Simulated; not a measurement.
# Os2In4Nb4, a composed functional: a self-consistent calculation at fixed positions

Program: an electronic-structure code (development build), plane waves with its own PAW datasets. The cell is a known structure type with other elements put in, at an estimated volume. It was generated, and needn't be a real material.

## Input

Lengths are in Å, energies in eV and positions fractional. Keys for the starting density, mixing and convergence are left out.

```yaml
crystal:
  lattice:
    - [3.80696, 0.0, 0.0]
    - [-1.90348, 3.296929, 0.0]
    - [0.0, 0.0, 16.405853]
  atoms:
    - { symbol: Os, position: [0.0, 0.0, 0.0] }
    - { symbol: Os, position: [0.0, 0.0, 0.5] }
    - { symbol: In, position: [0.6667, 0.3333, 0.17155] }
    - { symbol: In, position: [0.3334, 0.6667, 0.67155] }
    - { symbol: In, position: [0.6667, 0.3333, 0.32845] }
    - { symbol: In, position: [0.3333, 0.6666, 0.82845] }
    - { symbol: Nb, position: [0.3333, 0.6667, 0.10706] }
    - { symbol: Nb, position: [0.6666, 0.3333, 0.60706] }
    - { symbol: Nb, position: [0.3333, 0.6667, 0.39294] }
    - { symbol: Nb, position: [0.6667, 0.3334, 0.89294] }
kpoints:
  mp_grid: { grid: [6, 6, 2], shift: [0.0, 0.0, 0.0] }
magnetization:
  spin_polarized: false
scf:
  occupations: { method: gaussian, width: 0.2488 }
  lower_state_search: "off"
hamiltonian:
  pseudopotentials: { kind: paw }
  xc: { exchange: r2scan, correlation: pbe }
basis:
  ecutwfc: 500
```

## Result

- Free energy: -63470.4080 eV per cell, -6347.0408 eV per atom (its zero depends on the PAW datasets)
- Energy extrapolated to zero smearing: -63470.2782 eV per cell
- Valence electrons: 136
- k-points at the start of the run: 26
- Spin: not polarised

Electrons near each atom are the smooth valence density's integral over a sphere (radii in Å: Os 1.40, In 1.40, Nb 1.40). The spheres may overlap, only waves up to 11 Å⁻¹ are summed, and the values aren't ionic charges.

| Atom | Electrons |
|---|---|
| Os 1 | 14.66 |
| Os 2 | 14.66 |
| In 3 | 12.10 |
| In 4 | 12.10 |
| In 5 | 12.10 |
| In 6 | 12.10 |
| Nb 7 | 11.63 |
| Nb 8 | 11.63 |
| Nb 9 | 11.63 |
| Nb 10 | 11.63 |

Long-wave Fourier components of the smooth valence density, as its integral over the cell times exp(-iG·r), in electrons:

| h k l | d, Å | Re | Im |
|---|---|---|---|
| 0 0 2 | 8.203 | 13.7 | 0.00 |
| 0 0 4 | 4.101 | -23.6 | 0.00 |
| 0 1 0 | 3.297 | -11.3 | 0.00 |
| 1 0 0 | 3.297 | -11.3 | 0.00 |
| 1 -1 0 | 3.297 | -11.3 | 0.00 |
| 0 1 1 | 3.232 | -8.73 | -0.01 |
| 0 1 -1 | 3.232 | 8.72 | 0.01 |
| 1 0 1 | 3.232 | 8.73 | -0.01 |
| 1 0 -1 | 3.232 | -8.72 | 0.01 |
| 1 -1 1 | 3.232 | -8.72 | 0.01 |
| 1 -1 -1 | 3.232 | 8.72 | -0.01 |
| 0 1 2 | 3.059 | 23.8 | -0.01 |
| 0 1 -2 | 3.059 | 23.8 | 0.01 |
| 1 0 2 | 3.059 | 23.8 | 0.01 |

This state isn't known to be the ground state.
